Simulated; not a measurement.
# Ni4B4Ti4, PBE: a self-consistent calculation at fixed positions

Program: an electronic-structure code (development build), plane waves with its own PAW datasets. The cell is a known structure type with other elements put in, then strained and with its atoms displaced. It was generated, and needn't be a real material.

## Input

Lengths are in Å, energies in eV and positions fractional. Keys for the starting density, mixing and convergence are left out.

```yaml
crystal:
  lattice:
    - [5.778904, -0.071999, -0.027119]
    - [-0.082175, 6.401541, -0.030228]
    - [-0.016186, -0.015808, 3.442148]
  atoms:
    - { symbol: Ni, position: [0.158872, 0.579615, 0.301117] }
    - { symbol: Ni, position: [0.858629, 0.435883, 0.762789] }
    - { symbol: Ni, position: [0.654018, 0.93806, 0.245768] }
    - { symbol: Ni, position: [0.34031, 0.059312, 0.734678] }
    - { symbol: B, position: [0.762949, 0.602078, 0.262669] }
    - { symbol: B, position: [0.23765, 0.380962, 0.734945] }
    - { symbol: B, position: [0.261084, 0.858248, 0.303884] }
    - { symbol: B, position: [0.743946, 0.151272, 0.777336] }
    - { symbol: Ti, position: [0.064812, 0.191434, 0.256955] }
    - { symbol: Ti, position: [0.981602, 0.850709, 0.758912] }
    - { symbol: Ti, position: [0.53544, 0.306053, 0.200534] }
    - { symbol: Ti, position: [0.460792, 0.668745, 0.763817] }
kpoints:
  mp_grid: { grid: [3, 3, 5], shift: [0.0, 0.5, 0.5] }
magnetization:
  spin_polarized: false
scf:
  occupations: { method: fermi_dirac, width: 0.0136 }
  lower_state_search: "off"
hamiltonian:
  pseudopotentials: { kind: paw }
  xc: pbe
basis:
  ecutwfc: 420
```

## Result

- Free energy: -33986.7315 eV per cell, -2832.2276 eV per atom (its zero depends on the PAW datasets)
- Energy extrapolated to zero smearing: -33986.7270 eV per cell
- Valence electrons: 132
- k-points at the start of the run: 23
- Spin: not polarised

Electrons near each atom are the smooth valence density's integral over a sphere (radii in Å: Ni 1.38, B 1.15, Ti 1.40). The spheres may overlap, only waves up to 11 Å⁻¹ are summed, and the values aren't ionic charges.

| Atom | Electrons |
|---|---|
| Ni 1 | 18.48 |
| Ni 2 | 18.39 |
| Ni 3 | 18.05 |
| Ni 4 | 18.36 |
| B 5 | 2.86 |
| B 6 | 3.06 |
| B 7 | 3.20 |
| B 8 | 3.03 |
| Ti 9 | 11.32 |
| Ti 10 | 11.21 |
| Ti 11 | 11.36 |
| Ti 12 | 11.26 |

Long-wave Fourier components of the smooth valence density, as its integral over the cell times exp(-iG·r), in electrons:

| h k l | d, Å | Re | Im |
|---|---|---|---|
| 0 1 0 | 6.400 | 1.40 | -0.62 |
| 1 0 0 | 5.777 | 0.89 | -4.53 |
| 1 -1 0 | 4.343 | -18.5 | -0.48 |
| 1 1 0 | 4.235 | -15.1 | -0.56 |
| 0 0 1 | 3.442 | -1.71 | 1.05 |
| 0 2 0 | 3.200 | 19.4 | -0.60 |
| 0 1 -1 | 3.043 | 0.93 | -2.89 |
| 0 1 1 | 3.019 | 1.00 | -3.97 |
| 1 0 -1 | 2.970 | -4.80 | 4.87 |
| 1 0 1 | 2.945 | -2.89 | 9.41 |
| 2 0 0 | 2.889 | 0.37 | -2.68 |
| 1 -2 0 | 2.830 | 33.1 | -0.84 |
| 1 2 0 | 2.770 | -30.8 | 5.38 |
| 1 -1 -1 | 2.699 | -27.4 | -2.97 |

This state isn't known to be the ground state.
